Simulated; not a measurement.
# Er4Ba2Ni2O10N, a composed functional: a self-consistent calculation at fixed positions

Program: an electronic-structure code (development build), plane waves with its own PAW datasets. The cell is a crystal's, with a point defect. It was generated, and needn't be a real material.

## Input

Lengths are in Å, energies in eV and positions fractional. Keys for the starting density, mixing and convergence are left out.

```yaml
crystal:
  lattice:
    - [-3.2e-05, 5.751216, 0.002508]
    - [7.528396, -4.2e-05, -0.001801]
    - [1.883437, 2.87313, -5.670531]
  atoms:
    - { symbol: Er, position: [0.219529, 0.10305, 0.584727] }
    - { symbol: Er, position: [0.194497, 0.601213, 0.596411] }
    - { symbol: Er, position: [0.796145, 0.401394, 0.387206] }
    - { symbol: Er, position: [0.800699, 0.900815, 0.407824] }
    - { symbol: Ba, position: [0.498663, 0.989091, 0.009332] }
    - { symbol: Ba, position: [0.500497, 0.491239, 0.999691] }
    - { symbol: Ni, position: [0.99748, 0.254762, 0.001803] }
    - { symbol: Ni, position: [0.991147, 0.753862, 0.011124] }
    - { symbol: O, position: [0.386115, 0.319009, 0.719544] }
    - { symbol: O, position: [0.38975, 0.835228, 0.698203] }
    - { symbol: O, position: [0.914425, 0.331018, 0.718347] }
    - { symbol: O, position: [0.925124, 0.825343, 0.702206] }
    - { symbol: O, position: [0.593083, 0.161848, 0.317798] }
    - { symbol: O, position: [0.60984, 0.67958, 0.2875] }
    - { symbol: O, position: [0.094354, 0.181825, 0.300887] }
    - { symbol: O, position: [0.099436, 0.673222, 0.294367] }
    - { symbol: O, position: [0.999975, 0.005881, 0.99802] }
    - { symbol: O, position: [0.998461, 0.505284, 0.99299] }
    - { symbol: "N", position: [0.629098, 0.632576, 0.514847] }
kpoints:
  mp_grid: { grid: [4, 3, 3], shift: [0.0, 0.5, 0.5] }
magnetization:
  spin_polarized: false
scf:
  occupations: { method: gaussian, width: 0.1001 }
  lower_state_search: "off"
hamiltonian:
  pseudopotentials: { kind: paw }
  xc: { exchange: { pbe: 0.54, rpbe: 0.46 }, correlation: pbe }
basis:
  ecutwfc: 420
```

## Result

- Free energy: -78036.7506 eV per cell, -4107.1974 eV per atom (its zero depends on the PAW datasets)
- Energy extrapolated to zero smearing: -78036.5053 eV per cell
- Valence electrons: 209
- k-points at the start of the run: 19
- Spin: not polarised

Electrons near each atom are the smooth valence density's integral over a sphere (radii in Å: Er 1.40, Ba 1.40, Ni 1.38, O 0.95, N 1.02). The spheres may overlap, only waves up to 11 Å⁻¹ are summed, and the values aren't ionic charges.

| Atom | Electrons |
|---|---|
| Er 1 | 20.27 |
| Er 2 | 20.26 |
| Er 3 | 20.24 |
| Er 4 | 20.38 |
| Ba 5 | 7.38 |
| Ba 6 | 7.39 |
| Ni 7 | 18.10 |
| Ni 8 | 18.07 |
| O 9 | 5.61 |
| O 10 | 5.62 |
| O 11 | 5.62 |
| O 12 | 5.64 |
| O 13 | 5.69 |
| O 14 | 5.75 |
| O 15 | 5.64 |
| O 16 | 5.64 |
| O 17 | 5.75 |
| O 18 | 5.78 |
| N 19 | 5.04 |

Long-wave Fourier components of the smooth valence density, as its integral over the cell times exp(-iG·r), in electrons:

| h k l | d, Å | Re | Im |
|---|---|---|---|
| 0 1 0 | 7.144 | -2.78 | 3.33 |
| 0 0 1 | 5.671 | -21.6 | -2.67 |
| 0 1 1 | 5.336 | -0.33 | -3.87 |
| 1 0 0 | 5.131 | 49.5 | 2.45 |
| 1 0 1 | 5.128 | 57.7 | -1.32 |
| 1 -1 0 | 4.481 | 2.69 | -2.93 |
| 1 1 1 | 4.480 | 0.84 | 0.59 |
| 1 1 0 | 3.912 | -4.83 | -2.80 |
| 1 -1 1 | 3.910 | -3.46 | 1.82 |
| 0 1 -1 | 3.885 | 0.06 | -2.97 |
| 0 2 1 | 3.573 | -15.3 | 8.26 |
| 0 2 0 | 3.572 | -13.5 | -1.79 |
| 1 -1 -1 | 3.221 | -2.11 | 1.97 |
| 1 1 2 | 3.219 | -0.29 | 1.21 |

This state isn't known to be the ground state.
